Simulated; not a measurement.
# Rb2Al2F8K8Zr4, a composed functional: a self-consistent calculation at fixed positions

Program: an electronic-structure code (development build), plane waves with its own PAW datasets. The cell is a stack of two films. It was generated, and needn't be a real material.

## Input

Lengths are in Å, energies in eV and positions fractional. Keys for the starting density, mixing and convergence are left out.

```yaml
crystal:
  lattice:
    - [7.142405, 0.14663, -0.081335]
    - [0.132906, 6.567942, 0.030453]
    - [-0.178579, 0.073767, 15.764449]
  atoms:
    - { symbol: Rb, position: [0.479694, 0.267659, 0.176503] }
    - { symbol: Rb, position: [0.985025, 0.264574, 0.164608] }
    - { symbol: Al, position: [0.719841, 0.76881, 0.052952] }
    - { symbol: Al, position: [0.237621, 0.760618, 0.052689] }
    - { symbol: F, position: [0.717994, 0.773653, 0.17208] }
    - { symbol: F, position: [0.003606, 0.791546, 0.062939] }
    - { symbol: F, position: [0.255431, 0.758464, 0.170938] }
    - { symbol: F, position: [0.485007, 0.765398, 0.054456] }
    - { symbol: F, position: [0.721687, 0.007751, 0.059743] }
    - { symbol: F, position: [0.262677, 0.49086, 0.068471] }
    - { symbol: F, position: [0.730587, 0.511144, 0.063005] }
    - { symbol: F, position: [0.25056, 0.048098, 0.057416] }
    - { symbol: K, position: [0.768877, 0.785231, 0.324882] }
    - { symbol: K, position: [0.773486, 0.291986, 0.689372] }
    - { symbol: K, position: [0.265361, 0.288075, 0.449278] }
    - { symbol: K, position: [0.324072, 0.792, 0.808274] }
    - { symbol: Zr, position: [0.775967, 0.264822, 0.442206] }
    - { symbol: Zr, position: [0.746327, 0.8205, 0.811132] }
    - { symbol: Zr, position: [0.280139, 0.812394, 0.332738] }
    - { symbol: Zr, position: [0.265918, 0.315533, 0.694786] }
    - { symbol: K, position: [0.016095, 0.77458, 0.572642] }
    - { symbol: K, position: [0.016926, 0.313422, 0.933166] }
    - { symbol: K, position: [0.550364, 0.807919, 0.565777] }
    - { symbol: K, position: [0.550982, 0.311224, 0.923851] }
kpoints:
  mp_grid: { grid: [3, 3, 2], shift: [0.0, 0.0, 0.0] }
magnetization:
  spin_polarized: false
scf:
  occupations: { method: fermi_dirac }
  lower_state_search: "off"
hamiltonian:
  pseudopotentials: { kind: paw }
  xc: { exchange: r2scan, correlation: pbe }
basis:
  ecutwfc: 500
```

## Result

- Free energy: -43229.5001 eV per cell, -1801.2292 eV per atom (its zero depends on the PAW datasets)
- Energy extrapolated to zero smearing: -43229.1735 eV per cell
- Valence electrons: 200
- k-points at the start of the run: 10
- Spin: not polarised

Electrons near each atom are the smooth valence density's integral over a sphere (radii in Å: Rb 1.40, Al 1.40, F 0.96, K 1.40, Zr 1.40). The spheres may overlap, only waves up to 11 Å⁻¹ are summed, and the values aren't ionic charges.

| Atom | Electrons |
|---|---|
| Rb 1 | 7.47 |
| Rb 2 | 7.46 |
| Al 3 | 5.44 |
| Al 4 | 4.33 |
| F 5 | 6.79 |
| F 6 | 6.85 |
| F 7 | 6.77 |
| F 8 | 6.92 |
| F 9 | 6.88 |
| F 10 | 6.80 |
| F 11 | 6.83 |
| F 12 | 6.77 |
| K 13 | 7.88 |
| K 14 | 7.87 |
| K 15 | 7.86 |
| K 16 | 7.88 |
| Zr 17 | 9.70 |
| Zr 18 | 9.76 |
| Zr 19 | 9.68 |
| Zr 20 | 9.70 |
| K 21 | 7.84 |
| K 22 | 7.81 |
| K 23 | 7.84 |
| K 24 | 7.82 |

Long-wave Fourier components of the smooth valence density, as its integral over the cell times exp(-iG·r), in electrons:

| h k l | d, Å | Re | Im |
|---|---|---|---|
| 0 0 1 | 15.761 | 30.1 | -16.7 |
| 0 0 2 | 7.880 | 14.0 | -27.2 |
| 1 0 0 | 7.137 | -7.41 | 2.89 |
| 0 1 0 | 6.564 | 3.51 | 13.4 |
| 1 0 -1 | 6.558 | -1.03 | 0.60 |
| 1 0 1 | 6.446 | -7.58 | 0.00 |
| 0 1 1 | 6.081 | 11.3 | 2.89 |
| 0 1 -1 | 6.038 | -15.0 | 12.5 |
| 1 0 -2 | 5.351 | 7.42 | 4.37 |
| 0 0 3 | 5.254 | -1.66 | -36.6 |
| 1 0 2 | 5.230 | -0.72 | 1.56 |
| 0 1 2 | 5.068 | 3.28 | -6.74 |
| 0 1 -2 | 5.019 | -9.44 | -11.8 |
| 1 1 0 | 4.933 | -3.77 | -2.35 |

This state isn't known to be the ground state.
